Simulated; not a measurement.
# In4O8Cd2, PBE: a self-consistent calculation at fixed positions

Program: an electronic-structure code (development build), plane waves with its own PAW datasets. The cell is strained, with displaced atoms. It was generated, and needn't be a real material.

## Input

Lengths are in Å, energies in eV and positions fractional. Keys for the starting density, mixing and convergence are left out.

```yaml
crystal:
  lattice:
    - [0.025924, 4.494526, 4.515913]
    - [4.509097, 0.049683, 4.492154]
    - [4.582648, 4.544318, -0.023868]
  atoms:
    - { symbol: In, position: [0.637363, 0.636158, 0.616554] }
    - { symbol: In, position: [0.125211, 0.626466, 0.620806] }
    - { symbol: In, position: [0.633713, 0.622626, 0.116947] }
    - { symbol: In, position: [0.637054, 0.129953, 0.611389] }
    - { symbol: O, position: [0.870473, 0.870988, 0.851191] }
    - { symbol: O, position: [0.847236, 0.386327, 0.387587] }
    - { symbol: O, position: [0.85491, 0.864883, 0.409452] }
    - { symbol: O, position: [0.374713, 0.85049, 0.378961] }
    - { symbol: O, position: [0.409697, 0.853412, 0.873287] }
    - { symbol: O, position: [0.371307, 0.403415, 0.386927] }
    - { symbol: O, position: [0.860713, 0.412406, 0.864925] }
    - { symbol: O, position: [0.396751, 0.372792, 0.846067] }
    - { symbol: Cd, position: [0.001388, 0.000267, 0.984733] }
    - { symbol: Cd, position: [0.2461, 0.257554, 0.238742] }
kpoints:
  mp_grid: { grid: [4, 4, 4], shift: [0.0, 0.5, 0.0] }
magnetization:
  spin_polarized: false
scf:
  occupations: { method: fermi_dirac }
  lower_state_search: "off"
hamiltonian:
  pseudopotentials: { kind: paw }
  xc: pbe
basis:
  ecutwfc: 420
```

## Result

- Free energy: -43438.7796 eV per cell, -3102.7700 eV per atom (its zero depends on the PAW datasets)
- Energy extrapolated to zero smearing: -43438.7794 eV per cell
- Valence electrons: 140
- k-points at the start of the run: 32
- Spin: not polarised

Electrons near each atom are the smooth valence density's integral over a sphere (radii in Å: In 1.40, O 0.95, Cd 1.40). The spheres may overlap, only waves up to 11 Å⁻¹ are summed, and the values aren't ionic charges.

| Atom | Electrons |
|---|---|
| In 1 | 11.80 |
| In 2 | 11.80 |
| In 3 | 11.76 |
| In 4 | 11.77 |
| O 5 | 5.73 |
| O 6 | 5.73 |
| O 7 | 5.74 |
| O 8 | 5.69 |
| O 9 | 5.70 |
| O 10 | 5.70 |
| O 11 | 5.74 |
| O 12 | 5.68 |
| Cd 13 | 18.92 |
| Cd 14 | 18.99 |

Long-wave Fourier components of the smooth valence density, as its integral over the cell times exp(-iG·r), in electrons:

| h k l | d, Å | Re | Im |
|---|---|---|---|
| 0 0 1 | 5.269 | -0.40 | 1.55 |
| 1 1 1 | 5.232 | -1.02 | -0.12 |
| 1 0 0 | 5.192 | 1.45 | 1.77 |
| 0 1 0 | 5.156 | -1.34 | 1.19 |
| 0 1 1 | 4.532 | -0.80 | 1.03 |
| 1 1 0 | 4.516 | -0.33 | 0.23 |
| 1 0 1 | 4.494 | -2.56 | -0.12 |
| 1 1 2 | 3.227 | 28.6 | 4.55 |
| 1 0 -1 | 3.216 | 28.6 | -3.46 |
| 2 1 1 | 3.186 | 28.4 | 3.26 |
| 0 1 -1 | 3.185 | 28.2 | -3.48 |
| 1 2 1 | 3.182 | 28.9 | 4.67 |
| 1 -1 0 | 3.156 | 28.3 | 0.82 |
| 0 1 2 | 2.755 | 19.3 | 23.7 |

This state isn't known to be the ground state.
